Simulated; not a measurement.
# O6CoReSr, PBE: a self-consistent calculation at fixed positions

Program: an electronic-structure code (development build), plane waves with its own PAW datasets. The cell is a crystal's, with a point defect. It was generated, and needn't be a real material.

## Input

Lengths are in Å, energies in eV and positions fractional. Keys for the starting density, mixing and convergence are left out.

```yaml
crystal:
  lattice:
    - [-3.3e-05, 5.490517, 4.0e-05]
    - [5.491188, -3.3e-05, -0.000105]
    - [2.745652, 2.745213, -3.923698]
  atoms:
    - { symbol: O, position: [0.213038, 0.285985, 0.019457] }
    - { symbol: O, position: [0.294539, 0.796372, 0.982625] }
    - { symbol: O, position: [0.781444, 0.710338, 0.991504] }
    - { symbol: O, position: [0.700084, 0.251339, 0.997119] }
    - { symbol: Co, position: [0.99207, 0.996996, 0.021836] }
    - { symbol: Re, position: [0.517062, 0.486228, 0.994711] }
    - { symbol: Sr, position: [0.249929, 0.758371, 0.495525] }
    - { symbol: O, position: [0.222502, 0.272248, 0.500651] }
    - { symbol: O, position: [0.737443, 0.715353, 0.544346] }
kpoints:
  mp_grid: { grid: [4, 4, 5], shift: [0.0, 0.0, 0.0] }
magnetization:
  spin_polarized: false
scf:
  occupations: { method: fermi_dirac }
  lower_state_search: "off"
hamiltonian:
  pseudopotentials: { kind: paw }
  xc: pbe
basis:
  ecutwfc: 420
```

## Result

- Free energy: -22941.5655 eV per cell, -2549.0628 eV per atom (its zero depends on the PAW datasets)
- Energy extrapolated to zero smearing: -22941.5103 eV per cell
- Valence electrons: 78
- k-points at the start of the run: 42
- Spin: not polarised

Electrons near each atom are the smooth valence density's integral over a sphere (radii in Å: O 0.95, Co 1.39, Re 1.40, Sr 1.40). The spheres may overlap, only waves up to 11 Å⁻¹ are summed, and the values aren't ionic charges.

| Atom | Electrons |
|---|---|
| O 1 | 5.68 |
| O 2 | 5.59 |
| O 3 | 5.69 |
| O 4 | 5.95 |
| Co 5 | 16.73 |
| Re 6 | 15.45 |
| Sr 7 | 8.04 |
| O 8 | 5.61 |
| O 9 | 5.80 |

Long-wave Fourier components of the smooth valence density, as its integral over the cell times exp(-iG·r), in electrons:

| h k l | d, Å | Re | Im |
|---|---|---|---|
| 0 1 1 | 4.499 | 1.48 | -9.46 |
| 0 1 0 | 4.499 | 1.08 | 5.66 |
| 1 0 0 | 4.499 | 3.34 | -4.84 |
| 1 0 1 | 4.499 | 0.15 | 5.86 |
| 0 0 1 | 3.924 | 27.8 | 0.01 |
| 1 -1 0 | 3.883 | 26.5 | -2.56 |
| 1 1 1 | 3.883 | 26.9 | -1.07 |
| 1 -1 -1 | 2.760 | 13.8 | -2.12 |
| 1 1 2 | 2.760 | 14.4 | -0.82 |
| 1 1 0 | 2.760 | 14.1 | -2.18 |
| 1 -1 1 | 2.760 | 15.0 | -3.80 |
| 0 2 1 | 2.746 | 16.1 | 1.49 |
| 2 0 1 | 2.745 | 16.2 | -1.47 |
| 0 1 2 | 2.362 | 2.71 | -0.48 |

This state isn't known to be the ground state.
